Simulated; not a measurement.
# Sr4B2Se8, a composed functional: a self-consistent calculation at fixed positions

Program: an electronic-structure code (development build), plane waves with its own PAW datasets. The cell is a known structure type with other elements put in, then strained and with its atoms displaced. It was generated, and needn't be a real material.

## Input

Lengths are in Å, energies in eV and positions fractional. Keys for the starting density, mixing and convergence are left out.

```yaml
crystal:
  lattice:
    - [-10.072061, 0.10644, -0.161805]
    - [0.113736, -5.112324, 3.619766]
    - [0.003733, 5.09414, 3.593879]
  atoms:
    - { symbol: Sr, position: [0.996363, 0.19405, 0.21699] }
    - { symbol: Sr, position: [0.497836, 0.217145, 0.217514] }
    - { symbol: Sr, position: [0.743876, 0.497235, 0.877762] }
    - { symbol: Sr, position: [0.237181, 0.867777, 0.48543] }
    - { symbol: B, position: [0.745643, 0.892472, 0.444135] }
    - { symbol: B, position: [0.247946, 0.455652, 0.909579] }
    - { symbol: Se, position: [0.945749, 0.09914, 0.640637] }
    - { symbol: Se, position: [0.058004, 0.635624, 0.086719] }
    - { symbol: Se, position: [0.559714, 0.088986, 0.636647] }
    - { symbol: Se, position: [0.44988, 0.633676, 0.102635] }
    - { symbol: Se, position: [0.748896, 0.507062, 0.383433] }
    - { symbol: Se, position: [0.248151, 0.384672, 0.510792] }
    - { symbol: Se, position: [0.750815, 0.955356, 0.098388] }
    - { symbol: Se, position: [0.245873, 0.094193, 0.942497] }
kpoints:
  mp_grid: { grid: [2, 3, 3], shift: [0.5, 0.5, 0.5] }
magnetization:
  spin_polarized: false
scf:
  occupations: { method: fermi_dirac, width: 0.0836 }
  lower_state_search: "off"
hamiltonian:
  pseudopotentials: { kind: paw }
  xc: { exchange: r2scan, correlation: pbesol }
basis:
  ecutwfc: 500
```

## Result

- Free energy: -58448.8817 eV per cell, -4174.9201 eV per atom (its zero depends on the PAW datasets)
- Energy extrapolated to zero smearing: -58448.7400 eV per cell
- Valence electrons: 174
- k-points at the start of the run: 9
- Spin: not polarised

Electrons near each atom are the smooth valence density's integral over a sphere (radii in Å: Sr 1.40, B 1.15, Se 1.40). The spheres may overlap, only waves up to 11 Å⁻¹ are summed, and the values aren't ionic charges.

| Atom | Electrons |
|---|---|
| Sr 1 | 8.08 |
| Sr 2 | 8.06 |
| Sr 3 | 8.06 |
| Sr 4 | 8.07 |
| B 5 | 2.22 |
| B 6 | 2.21 |
| Se 7 | 14.96 |
| Se 8 | 14.99 |
| Se 9 | 14.97 |
| Se 10 | 14.96 |
| Se 11 | 15.05 |
| Se 12 | 15.03 |
| Se 13 | 15.17 |
| Se 14 | 15.11 |

Long-wave Fourier components of the smooth valence density, as its integral over the cell times exp(-iG·r), in electrons:

| h k l | d, Å | Re | Im |
|---|---|---|---|
| 1 0 0 | 10.066 | 0.82 | 0.65 |
| 0 1 0 | 5.902 | 6.72 | -15.9 |
| 0 0 1 | 5.876 | 6.15 | -16.0 |
| 1 -1 0 | 5.179 | 7.45 | 4.78 |
| 1 0 -1 | 5.106 | -6.59 | -5.07 |
| 0 1 -1 | 5.102 | -17.4 | -0.04 |
| 1 0 1 | 5.044 | 7.18 | -2.10 |
| 2 0 0 | 5.033 | -16.9 | -4.21 |
| 1 1 0 | 5.007 | -3.62 | 3.88 |
| 1 -1 1 | 4.590 | 5.90 | -1.68 |
| 1 1 -1 | 4.513 | -5.23 | 2.58 |
| 2 -1 0 | 3.905 | 6.38 | 0.55 |
| 2 0 -1 | 3.849 | 6.64 | 1.57 |
| 2 0 1 | 3.796 | 9.16 | -1.45 |

This state isn't known to be the ground state.
